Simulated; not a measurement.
# LaS, PBE: a self-consistent calculation at fixed positions

Program: an electronic-structure code (development build), plane waves with its own PAW datasets. The cell is a known structure type with other elements put in, at an estimated volume. It was generated, and needn't be a real material.

## Input

Lengths are in Å, energies in eV and positions fractional. Keys for the starting density, mixing and convergence are left out.

```yaml
crystal:
  lattice:
    - [0.0, 2.973527, 2.973527]
    - [2.973527, 0.0, 2.973527]
    - [2.973527, 2.973527, 0.0]
  atoms:
    - { symbol: La, position: [0.0, 0.0, 0.0] }
    - { symbol: S, position: [0.5, 0.5, 0.5] }
kpoints:
  mp_grid: { grid: [5, 5, 5], shift: [0.0, 0.0, 0.0] }
magnetization:
  spin_polarized: false
scf:
  occupations: { method: gaussian, width: 0.0878 }
  lower_state_search: "off"
hamiltonian:
  pseudopotentials: { kind: paw }
  xc: pbe
basis:
  ecutwfc: 420
```

## Result

- Free energy: -7156.5017 eV per cell, -3578.2509 eV per atom (its zero depends on the PAW datasets)
- Energy extrapolated to zero smearing: -7156.4971 eV per cell
- Valence electrons: 17
- k-points at the start of the run: 10
- Spin: not polarised

Electrons near each atom are the smooth valence density's integral over a sphere (radii in Å: La 1.40, S 1.32). The spheres may overlap, only waves up to 11 Å⁻¹ are summed, and the values aren't ionic charges.

| Atom | Electrons |
|---|---|
| La 1 | 8.22 |
| S 2 | 5.40 |

Long-wave Fourier components of the smooth valence density, as its integral over the cell times exp(-iG·r), in electrons:

| h k l | d, Å | Re | Im |
|---|---|---|---|
| 0 0 1 | 3.433 | 1.65 | 0.00 |
| 0 1 0 | 3.433 | 1.65 | 0.00 |
| 1 0 0 | 3.433 | 1.65 | 0.00 |
| 1 1 1 | 3.433 | 1.65 | 0.00 |
| 0 1 1 | 2.974 | 6.55 | 0.00 |
| 1 0 1 | 2.974 | 6.55 | 0.00 |
| 1 1 0 | 2.974 | 6.55 | 0.00 |
| 0 1 -1 | 2.103 | 2.71 | 0.00 |
| 1 0 -1 | 2.103 | 2.71 | 0.00 |
| 1 1 2 | 2.103 | 2.71 | 0.00 |
| 1 -1 0 | 2.103 | 2.71 | 0.00 |
| 1 2 1 | 2.103 | 2.71 | 0.00 |
| 2 1 1 | 2.103 | 2.71 | 0.00 |
| 0 1 2 | 1.793 | 0.50 | 0.00 |

This state isn't known to be the ground state.
